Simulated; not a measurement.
# MgCNi3SiAl3, r2SCAN: a self-consistent calculation at fixed positions

Program: an electronic-structure code (development build), plane waves with its own PAW datasets. The cell is a stack of two films. It was generated, and needn't be a real material.

## Input

Lengths are in Å, energies in eV and positions fractional. Keys for the starting density, mixing and convergence are left out.

```yaml
crystal:
  lattice:
    - [3.942609, 0.043688, 0.022379]
    - [0.043688, 3.875961, 0.012662]
    - [0.046617, 0.026375, 8.191317]
  atoms:
    - { symbol: Mg, position: [0.506509, 0.175651, 0.324756] }
    - { symbol: C, position: [0.034755, 0.677313, 0.113798] }
    - { symbol: Ni, position: [0.007061, 0.18448, 0.11167] }
    - { symbol: Ni, position: [0.004967, 0.659144, 0.338093] }
    - { symbol: Ni, position: [0.515423, 0.697753, 0.110524] }
    - { symbol: Si, position: [0.931631, 0.74138, 0.574349] }
    - { symbol: Al, position: [0.411311, 0.232815, 0.565131] }
    - { symbol: Al, position: [0.404691, 0.740031, 0.83118] }
    - { symbol: Al, position: [0.911896, 0.248756, 0.835252] }
kpoints:
  mp_grid: { grid: [5, 5, 3], shift: [0.0, 0.0, 0.5] }
magnetization:
  spin_polarized: false
scf:
  occupations: { method: cold, width: 0.0381 }
  lower_state_search: "off"
hamiltonian:
  pseudopotentials: { kind: paw }
  xc: r2scan
basis:
  ecutwfc: 500
```

## Result

- Free energy: -21969.9660 eV per cell, -2441.1073 eV per atom (its zero depends on the PAW datasets)
- Energy extrapolated to zero smearing: -21969.9657 eV per cell
- Valence electrons: 81
- k-points at the start of the run: 38
- Spin: not polarised

Electrons near each atom are the smooth valence density's integral over a sphere (radii in Å: Mg 1.40, C 1.06, Ni 1.38, Si 1.40, Al 1.40). The spheres may overlap, only waves up to 11 Å⁻¹ are summed, and the values aren't ionic charges.

| Atom | Electrons |
|---|---|
| Mg 1 | 9.44 |
| C 2 | 3.93 |
| Ni 3 | 18.15 |
| Ni 4 | 18.30 |
| Ni 5 | 18.06 |
| Si 6 | 3.72 |
| Al 7 | 2.28 |
| Al 8 | 2.12 |
| Al 9 | 2.12 |

Long-wave Fourier components of the smooth valence density, as its integral over the cell times exp(-iG·r), in electrons:

| h k l | d, Å | Re | Im |
|---|---|---|---|
| 0 0 1 | 8.191 | 13.1 | -41.0 |
| 0 0 2 | 4.095 | -4.91 | -13.3 |
| 1 0 0 | 3.942 | 10.9 | 0.17 |
| 0 1 0 | 3.875 | -4.73 | 9.42 |
| 1 0 1 | 3.567 | -3.00 | -7.08 |
| 1 0 -1 | 3.536 | -2.84 | 7.23 |
| 0 1 1 | 3.511 | 8.35 | 1.79 |
| 0 1 -1 | 3.494 | -3.26 | -5.48 |
| 1 0 2 | 2.856 | -0.93 | 3.92 |
| 1 0 -2 | 2.824 | -1.97 | -3.53 |
| 0 1 2 | 2.824 | -0.92 | -4.58 |
| 0 1 -2 | 2.806 | 3.64 | 3.45 |
| 1 1 0 | 2.795 | -2.62 | -4.96 |
| 1 -1 0 | 2.733 | -0.77 | 4.73 |

This state isn't known to be the ground state.
